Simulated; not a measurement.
# PbGeS4Ca2, r2SCAN: a self-consistent calculation at fixed positions

Program: an electronic-structure code (development build), plane waves with its own PAW datasets. The cell is a known structure type with other elements put in, at an estimated volume. It was generated, and needn't be a real material.

## Input

Lengths are in Å, energies in eV and positions fractional. Keys for the starting density, mixing and convergence are left out.

```yaml
crystal:
  lattice:
    - [-3.443471, 3.443471, 4.097014]
    - [3.443471, -3.443471, 4.097014]
    - [3.443471, 3.443471, -4.097014]
  atoms:
    - { symbol: Pb, position: [0.0, 0.0, 0.0] }
    - { symbol: Ge, position: [0.5, 0.5, 0.0] }
    - { symbol: S, position: [0.4654, 0.4654, 0.606] }
    - { symbol: S, position: [0.5346, 0.1406, 0.0] }
    - { symbol: S, position: [0.8594, 0.8594, 0.394] }
    - { symbol: S, position: [0.1406, 0.5346, 0.0] }
    - { symbol: Ca, position: [0.75, 0.25, 0.5] }
    - { symbol: Ca, position: [0.25, 0.75, 0.5] }
kpoints:
  mp_grid: { grid: [4, 4, 4], shift: [0.5, 0.5, 0.5] }
magnetization:
  spin_polarized: false
scf:
  occupations: { method: fermi_dirac }
  lower_state_search: "off"
hamiltonian:
  pseudopotentials: { kind: paw }
  xc: r2scan
basis:
  ecutwfc: 500
```

## Result

- Free energy: -23498.1945 eV per cell, -2937.2743 eV per atom (its zero depends on the PAW datasets)
- Energy extrapolated to zero smearing: -23498.1388 eV per cell
- Valence electrons: 72
- k-points at the start of the run: 11
- Spin: not polarised

Electrons near each atom are the smooth valence density's integral over a sphere (radii in Å: Pb 1.40, Ge 1.40, S 1.32, Ca 1.40). The spheres may overlap, only waves up to 11 Å⁻¹ are summed, and the values aren't ionic charges.

| Atom | Electrons |
|---|---|
| Pb 1 | 11.81 |
| Ge 2 | 13.06 |
| S 3 | 5.42 |
| S 4 | 5.42 |
| S 5 | 5.42 |
| S 6 | 5.42 |
| Ca 7 | 8.61 |
| Ca 8 | 8.61 |

Long-wave Fourier components of the smooth valence density, as its integral over the cell times exp(-iG·r), in electrons:

| h k l | d, Å | Re | Im |
|---|---|---|---|
| 1 0 -1 | 5.272 | -4.23 | 0.00 |
| 0 1 0 | 5.272 | -4.23 | 0.00 |
| 0 1 -1 | 5.272 | -4.23 | 0.00 |
| 1 0 0 | 5.272 | -4.23 | 0.00 |
| 0 0 1 | 4.870 | 9.18 | 0.00 |
| 1 -1 0 | 4.870 | 9.18 | 0.00 |
| 1 1 -1 | 4.097 | -0.64 | 0.00 |
| 1 -1 1 | 3.443 | 20.7 | 0.00 |
| 1 -1 -1 | 3.443 | 20.7 | 0.00 |
| 0 2 -1 | 3.135 | 28.9 | -9.24 |
| 1 1 0 | 3.135 | 28.9 | 9.24 |
| 1 1 -2 | 3.135 | 28.9 | 9.24 |
| 2 0 -1 | 3.135 | 28.9 | -9.24 |
| 0 1 1 | 2.883 | -0.87 | -4.97 |

This state isn't known to be the ground state.
